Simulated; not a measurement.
# Si2Co2Tb, r2SCAN: a self-consistent calculation at fixed positions

Program: an electronic-structure code (development build), plane waves with its own PAW datasets. The cell matches entry 1521866 of the Crystallography Open Database, at 0.977 times its volume per atom.

## Input

Lengths are in Å, energies in eV and positions fractional. Keys for the starting density, mixing and convergence are left out.

```yaml
crystal:
  lattice:
    - [-1.93275675, 1.93275675, 4.84479014]
    - [1.93275675, -1.93275675, 4.84479014]
    - [1.93275675, 1.93275675, -4.84479014]
  atoms:
    - { symbol: Si, position: [0.38, 0.38, 0.0] }
    - { symbol: Si, position: [0.62, 0.62, 0.0] }
    - { symbol: Co, position: [0.75, 0.25, 0.5] }
    - { symbol: Co, position: [0.25, 0.75, 0.5] }
    - { symbol: Tb, position: [0.0, 0.0, 0.0] }
kpoints:
  mp_grid: { grid: [5, 5, 7], shift: [0.0, 0.0, 0.0] }
magnetization:
  spin_polarized: true
scf:
  occupations: { method: fermi_dirac }
hamiltonian:
  pseudopotentials: { kind: paw }
  xc: r2scan
basis:
  ecutwfc: 500
```

## Result

- Free energy: -21501.7868 eV per cell, -4300.3574 eV per atom (its zero depends on the PAW datasets)
- Energy extrapolated to zero smearing: -21501.7386 eV per cell
- Valence electrons: 61
- k-points at the start of the run: 88 (the crystal's symmetry wasn't imposed)
- Spin: collinear
- Total spin moment of the cell: about 6.2 μB

Electrons near each atom are the smooth valence density's integral over a sphere (radii in Å: Si 1.40, Co 1.39, Tb 1.40). The spheres may overlap, only waves up to 11 Å⁻¹ are summed, and the values aren't ionic charges. The spin moments are the program's own, from other spheres that don't overlap.

| Atom | Electrons | Spin moment, μB |
|---|---|---|
| Si 1 | 3.90 | -0.01 |
| Si 2 | 3.90 | -0.01 |
| Co 3 | 17.13 | 0.05 |
| Co 4 | 17.13 | 0.05 |
| Tb 5 | 16.82 | 6.06 |

Long-wave Fourier components of the smooth valence density, as its integral over the cell times exp(-iG·r), in electrons:

| h k l | d, Å | Re | Im |
|---|---|---|---|
| 1 1 -1 | 4.845 | -14.6 | 0.00 |
| 0 1 -1 | 3.590 | 10.6 | 0.00 |
| 1 0 0 | 3.590 | 10.6 | 0.00 |
| 0 1 0 | 3.590 | 10.6 | 0.00 |
| 1 0 -1 | 3.590 | 10.6 | 0.00 |
| 0 0 1 | 2.733 | -11.8 | 0.00 |
| 1 -1 0 | 2.733 | -11.8 | 0.00 |
| 1 2 -2 | 2.478 | 10.3 | 0.00 |
| 2 1 -2 | 2.478 | 10.3 | 0.00 |
| 2 1 -1 | 2.478 | 10.3 | 0.00 |
| 1 2 -1 | 2.478 | 10.3 | 0.00 |
| 2 2 -2 | 2.422 | 30.6 | 0.00 |
| 0 2 -1 | 2.381 | 31.2 | 0.00 |
| 1 1 0 | 2.381 | 31.2 | 0.00 |

This state isn't known to be the ground state. An open f shell has many self-consistent states, and a run often ends in a higher one.
